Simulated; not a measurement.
# Bi3B2, ωPBEh: a self-consistent calculation at fixed positions

Program: an electronic-structure code (development build), plane waves with its own PAW datasets. The cell is a known structure type with other elements put in, at an estimated volume. It was generated, and needn't be a real material.

## Input

Lengths are in Å, energies in eV and positions fractional. Keys for the starting density, mixing and convergence are left out.

```yaml
crystal:
  lattice:
    - [-2.069005, 3.430308, 4.28606]
    - [4.13801, 0.0, 0.0]
    - [2.069005, 3.430308, -4.28606]
  atoms:
    - { symbol: Bi, position: [0.0, 0.0, 0.0] }
    - { symbol: Bi, position: [0.7032, 0.5, 0.7032] }
    - { symbol: Bi, position: [0.2968, 0.5, 0.2968] }
    - { symbol: B, position: [0.7245, 0.2245, 0.2755] }
    - { symbol: B, position: [0.2755, 0.7755, 0.7245] }
kpoints:
  mp_grid: { grid: [2, 3, 2], shift: [0, 0, 0] }
magnetization:
  spin_polarized: false
scf:
  occupations: { method: cold, width: 0.036 }
hamiltonian:
  pseudopotentials: { kind: paw }
  xc: wpbeh
basis:
  ecutwfc: 420
```

## Result

The hybrid ran on the mesh above. Its free energy and density were then corrected to a 4×5×4 mesh, by adding the change that a PBE run showed between the two meshes.

- Free energy: -37466.0601 eV per cell, -7493.2120 eV per atom (its zero depends on the PAW datasets)
- Valence electrons: 51
- k-points at the start of the run: 6
- Spin: not polarised

Electrons near each atom are the smooth valence density's integral over a sphere (radii in Å: Bi 1.40, B 1.15). The spheres may overlap, only waves up to 11 Å⁻¹ are summed, and the values aren't ionic charges.

| Atom | Electrons |
|---|---|
| Bi 1 | 12.90 |
| Bi 2 | 12.86 |
| Bi 3 | 12.86 |
| B 4 | 2.02 |
| B 5 | 2.02 |

Long-wave Fourier components of the smooth valence density, as its integral over the cell times exp(-iG·r), in electrons:

| h k l | d, Å | Re | Im |
|---|---|---|---|
| 0 0 1 | 5.356 | 4.27 | 0.00 |
| 1 0 0 | 5.356 | 4.27 | 0.00 |
| 1 0 -1 | 4.286 | 28.0 | 0.00 |
| 0 1 0 | 3.727 | -9.05 | 0.00 |
| 1 -1 -1 | 3.727 | -9.07 | 0.00 |
| 0 1 1 | 3.543 | 11.4 | 0.00 |
| 1 -1 0 | 3.543 | 11.4 | 0.00 |
| 1 0 1 | 3.430 | -2.95 | 0.00 |
| 0 1 -1 | 2.731 | 13.0 | 0.00 |
| 1 1 0 | 2.731 | 13.0 | 0.00 |
| 1 -1 -2 | 2.731 | 13.0 | 0.00 |
| 2 -1 -1 | 2.731 | 13.0 | 0.00 |
| 0 0 2 | 2.678 | -6.32 | 0.00 |
| 2 0 0 | 2.678 | -6.32 | 0.00 |

This state isn't known to be the ground state.
